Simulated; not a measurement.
# P8Ni8Y4, PBE: a self-consistent calculation at fixed positions

Program: an electronic-structure code (development build), plane waves with its own PAW datasets. The cell is strained, with displaced atoms. It was generated, and needn't be a real material.

## Input

Lengths are in Å, energies in eV and positions fractional. Keys for the starting density, mixing and convergence are left out.

```yaml
crystal:
  lattice:
    - [-2.000342, 1.971362, 4.81202]
    - [6.000529, 2.005411, 4.797734]
    - [2.034392, 6.021595, -4.842397]
  atoms:
    - { symbol: P, position: [0.866389, 0.193081, 0.328296] }
    - { symbol: P, position: [0.368317, 0.680889, 0.296105] }
    - { symbol: P, position: [0.375387, 0.156366, 0.798591] }
    - { symbol: P, position: [0.901887, 0.678616, 0.818512] }
    - { symbol: P, position: [0.1021, 0.320917, 0.175673] }
    - { symbol: P, position: [0.646182, 0.806761, 0.181083] }
    - { symbol: P, position: [0.625092, 0.303612, 0.683977] }
    - { symbol: P, position: [0.138497, 0.795153, 0.675297] }
    - { symbol: Ni, position: [0.029225, 0.132518, 0.615992] }
    - { symbol: Ni, position: [0.502725, 0.628017, 0.640365] }
    - { symbol: Ni, position: [0.46984, 0.138741, 0.108282] }
    - { symbol: Ni, position: [0.026261, 0.631424, 0.128154] }
    - { symbol: Ni, position: [0.991149, 0.396212, 0.863636] }
    - { symbol: Ni, position: [0.506295, 0.864668, 0.882285] }
    - { symbol: Ni, position: [0.535714, 0.367044, 0.402902] }
    - { symbol: Ni, position: [0.007182, 0.889503, 0.387047] }
    - { symbol: "Y", position: [0.022607, 0.022224, 0.991001] }
    - { symbol: "Y", position: [0.53177, 0.474458, 0.026516] }
    - { symbol: "Y", position: [0.539933, 0.99431, 0.493103] }
    - { symbol: "Y", position: [0.984793, 0.488831, 0.503055] }
kpoints:
  mp_grid: { grid: [4, 3, 3], shift: [0.5, 0.5, 0.5] }
magnetization:
  spin_polarized: false
scf:
  occupations: { method: fermi_dirac, width: 0.1103 }
  lower_state_search: "off"
hamiltonian:
  pseudopotentials: { kind: paw }
  xc: pbe
basis:
  ecutwfc: 420
```

## Result

- Free energy: -68175.8532 eV per cell, -3408.7927 eV per atom (its zero depends on the PAW datasets)
- Energy extrapolated to zero smearing: -68175.6961 eV per cell
- Valence electrons: 228
- k-points at the start of the run: 18
- Spin: not polarised

Electrons near each atom are the smooth valence density's integral over a sphere (radii in Å: P 1.39, Ni 1.38, Y 1.40). The spheres may overlap, only waves up to 11 Å⁻¹ are summed, and the values aren't ionic charges.

| Atom | Electrons |
|---|---|
| P 1 | 5.10 |
| P 2 | 4.88 |
| P 3 | 5.09 |
| P 4 | 4.95 |
| P 5 | 4.76 |
| P 6 | 4.79 |
| P 7 | 4.88 |
| P 8 | 5.00 |
| Ni 9 | 18.26 |
| Ni 10 | 17.92 |
| Ni 11 | 17.86 |
| Ni 12 | 18.10 |
| Ni 13 | 18.01 |
| Ni 14 | 17.99 |
| Ni 15 | 18.13 |
| Ni 16 | 17.97 |
| Y 17 | 8.86 |
| Y 18 | 8.91 |
| Y 19 | 8.87 |
| Y 20 | 8.88 |

Long-wave Fourier components of the smooth valence density, as its integral over the cell times exp(-iG·r), in electrons:

| h k l | d, Å | Re | Im |
|---|---|---|---|
| 0 0 1 | 7.402 | -1.88 | 3.87 |
| 0 1 0 | 7.380 | -1.90 | -2.91 |
| 0 1 1 | 5.679 | -2.91 | 1.13 |
| 1 0 -1 | 5.016 | -3.21 | -4.14 |
| 1 1 0 | 4.987 | 0.80 | -6.92 |
| 0 1 -1 | 4.867 | -0.76 | 5.71 |
| 1 0 0 | 4.855 | 1.23 | -0.70 |
| 1 1 -1 | 4.816 | -97.2 | 6.57 |
| 0 0 2 | 3.701 | 19.8 | -2.73 |
| 1 -1 -1 | 3.699 | 9.73 | -1.63 |
| 0 2 0 | 3.690 | 8.89 | -0.33 |
| 1 0 -2 | 3.687 | 7.58 | -0.02 |
| 1 1 1 | 3.681 | 7.24 | -3.62 |
| 1 2 0 | 3.659 | -3.59 | -0.48 |

This state isn't known to be the ground state.
